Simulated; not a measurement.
# O8Te2Ni2, PBE +U: a self-consistent calculation at fixed positions

Program: an electronic-structure code (development build), plane waves with its own PAW datasets. The cell is a known structure type with other elements put in, then strained and with its atoms displaced. It was generated, and needn't be a real material.

## Input

Lengths are in Å, energies in eV and positions fractional. Keys for the starting density, mixing and convergence are left out.

```yaml
crystal:
  lattice:
    - [2.901372, 4.247253, 0.003892]
    - [2.962283, -4.287931, -0.001333]
    - [-0.003007, -0.0041, -6.826528]
  symmetry: { detect: false, time_reversal: true }
  atoms:
    - { symbol: O, position: [0.731438, 0.772408, 0.747209] }
    - { symbol: O, position: [0.285647, 0.235435, 0.251111] }
    - { symbol: O, position: [0.746635, 0.708341, 0.26233] }
    - { symbol: O, position: [0.225953, 0.270026, 0.756171] }
    - { symbol: O, position: [0.2672, 0.74523, 0.973132] }
    - { symbol: O, position: [0.747369, 0.22452, 0.469979] }
    - { symbol: O, position: [0.759829, 0.245033, 0.011682] }
    - { symbol: O, position: [0.256991, 0.777534, 0.521098] }
    - { symbol: Te, position: [0.328336, 0.628227, 0.75113] }
    - { symbol: Te, position: [0.641091, 0.330669, 0.266732] }
    - { symbol: Ni, position: [0.008758, 0.995182, 0.020645], spin: 2.0 }
    - { symbol: Ni, position: [0.974333, 0.997605, 0.498991], spin: 2.0 }
kpoints:
  mp_grid: { grid: [4, 4, 3], shift: [0.0, 0.0, 0.0] }
magnetization:
  spin_polarized: true
scf:
  occupations: { method: fermi_dirac, width: 0.0956 }
  lower_state_search: standard
hamiltonian:
  pseudopotentials: { kind: paw }
  xc: pbe
  hubbard:
    projectors: all-electron-ortho-atomic
    sites: [{ species: Ni, l: d, u_eff: 3.95 }]
basis:
  ecutwfc: 420
```

## Result

- Free energy: -30163.0264 eV per cell, -2513.5855 eV per atom (its zero depends on the PAW datasets)
- Energy extrapolated to zero smearing: -30163.0263 eV per cell
- Valence electrons: 116
- k-points at the start of the run: 26
- Spin: collinear
- Total spin moment of the cell: about 0.0 μB

Electrons near each atom are the smooth valence density's integral over a sphere (radii in Å: O 0.95, Te 1.40, Ni 1.38). The spheres may overlap, only waves up to 11 Å⁻¹ are summed, and the values aren't ionic charges. The spin moments are the program's own, from other spheres that don't overlap.

| Atom | Electrons | Spin moment, μB |
|---|---|---|
| O 1 | 5.64 | -0.02 |
| O 2 | 5.84 | 0.00 |
| O 3 | 5.70 | -0.01 |
| O 4 | 5.77 | 0.00 |
| O 5 | 5.81 | 0.01 |
| O 6 | 5.93 | -0.02 |
| O 7 | 5.58 | 0.04 |
| O 8 | 5.67 | -0.02 |
| Te 9 | 15.71 | 0.00 |
| Te 10 | 15.98 | 0.00 |
| Ni 11 | 16.85 | 1.71 |
| Ni 12 | 17.10 | -1.66 |

Long-wave Fourier components of the smooth valence density, as its integral over the cell times exp(-iG·r), in electrons:

| h k l | d, Å | Re | Im |
|---|---|---|---|
| 0 0 1 | 6.827 | -1.75 | -1.91 |
| 0 1 0 | 4.865 | 17.9 | -1.24 |
| 1 0 0 | 4.801 | 15.8 | 0.59 |
| 1 -1 0 | 4.267 | 21.5 | 2.39 |
| 0 1 -1 | 3.962 | 19.2 | 3.94 |
| 0 1 1 | 3.962 | -21.7 | -2.89 |
| 1 0 -1 | 3.930 | -20.1 | -5.62 |
| 1 0 1 | 3.925 | 21.7 | -3.72 |
| 1 -1 -1 | 3.620 | 24.8 | 0.45 |
| 1 -1 1 | 3.616 | -24.9 | -2.50 |
| 0 0 2 | 3.413 | 7.17 | 1.17 |
| 1 1 0 | 2.932 | 43.5 | 4.72 |
| 0 1 -2 | 2.794 | 35.5 | 6.27 |
| 0 1 2 | 2.794 | 39.6 | -2.44 |

This state isn't known to be the ground state.
